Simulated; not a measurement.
# F5AsK, a composed functional: a self-consistent calculation at fixed positions

Program: an electronic-structure code (development build), plane waves with its own PAW datasets. The cell is a crystal's, with a point defect. It was generated, and needn't be a real material.

## Input

Lengths are in Å, energies in eV and positions fractional. Keys for the starting density, mixing and convergence are left out.

```yaml
crystal:
  lattice:
    - [3.741814, 2.252655, 2.447931]
    - [-3.729302, 2.162391, 2.508294]
    - [-0.071915, -4.388393, 2.454657]
  atoms:
    - { symbol: F, position: [0.916268, 0.280013, 0.255021] }
    - { symbol: F, position: [0.248281, 0.932786, 0.248536] }
    - { symbol: F, position: [0.059705, 0.709932, 0.737951] }
    - { symbol: F, position: [0.744204, 0.74667, 0.063642] }
    - { symbol: F, position: [0.724474, 0.066134, 0.718511] }
    - { symbol: As, position: [0.982829, 0.994256, 0.980805] }
    - { symbol: K, position: [0.494008, 0.509944, 0.483763] }
kpoints:
  mp_grid: { grid: [4, 4, 4], shift: [0.0, 0.0, 0.5] }
magnetization:
  spin_polarized: false
scf:
  occupations: { method: cold, width: 0.0613 }
  lower_state_search: "off"
hamiltonian:
  pseudopotentials: { kind: paw }
  xc: { exchange: rpw86, correlation: pbe }
basis:
  ecutwfc: 420
```

## Result

- Free energy: -10521.8560 eV per cell, -1503.1223 eV per atom (its zero depends on the PAW datasets)
- Energy extrapolated to zero smearing: -10521.8546 eV per cell
- Valence electrons: 59
- k-points at the start of the run: 32
- Spin: not polarised

Electrons near each atom are the smooth valence density's integral over a sphere (radii in Å: F 0.96, As 1.40, K 1.40). The spheres may overlap, only waves up to 11 Å⁻¹ are summed, and the values aren't ionic charges.

| Atom | Electrons |
|---|---|
| F 1 | 6.64 |
| F 2 | 6.70 |
| F 3 | 6.68 |
| F 4 | 6.75 |
| F 5 | 6.71 |
| As 6 | 15.46 |
| K 7 | 7.78 |

Long-wave Fourier components of the smooth valence density, as its integral over the cell times exp(-iG·r), in electrons:

| h k l | d, Å | Re | Im |
|---|---|---|---|
| 0 0 1 | 4.908 | 9.24 | -1.92 |
| 0 1 0 | 4.901 | 14.1 | 7.25 |
| 1 0 0 | 4.889 | 15.7 | 8.29 |
| 1 0 -1 | 3.829 | 20.8 | 4.40 |
| 0 1 -1 | 3.749 | 20.4 | 4.25 |
| 1 -1 0 | 3.734 | 9.62 | 0.69 |
| 0 1 1 | 3.241 | 10.2 | 6.85 |
| 1 1 0 | 3.240 | 16.2 | 1.49 |
| 1 0 1 | 3.186 | 10.5 | 6.61 |
| 1 1 -1 | 3.021 | 20.2 | -0.99 |
| 1 -1 -1 | 3.014 | 11.5 | 1.34 |
| 1 -1 1 | 2.932 | 9.49 | -2.23 |
| 1 1 1 | 2.470 | -18.9 | 0.49 |
| 0 0 2 | 2.454 | -3.13 | -2.88 |

This state isn't known to be the ground state.
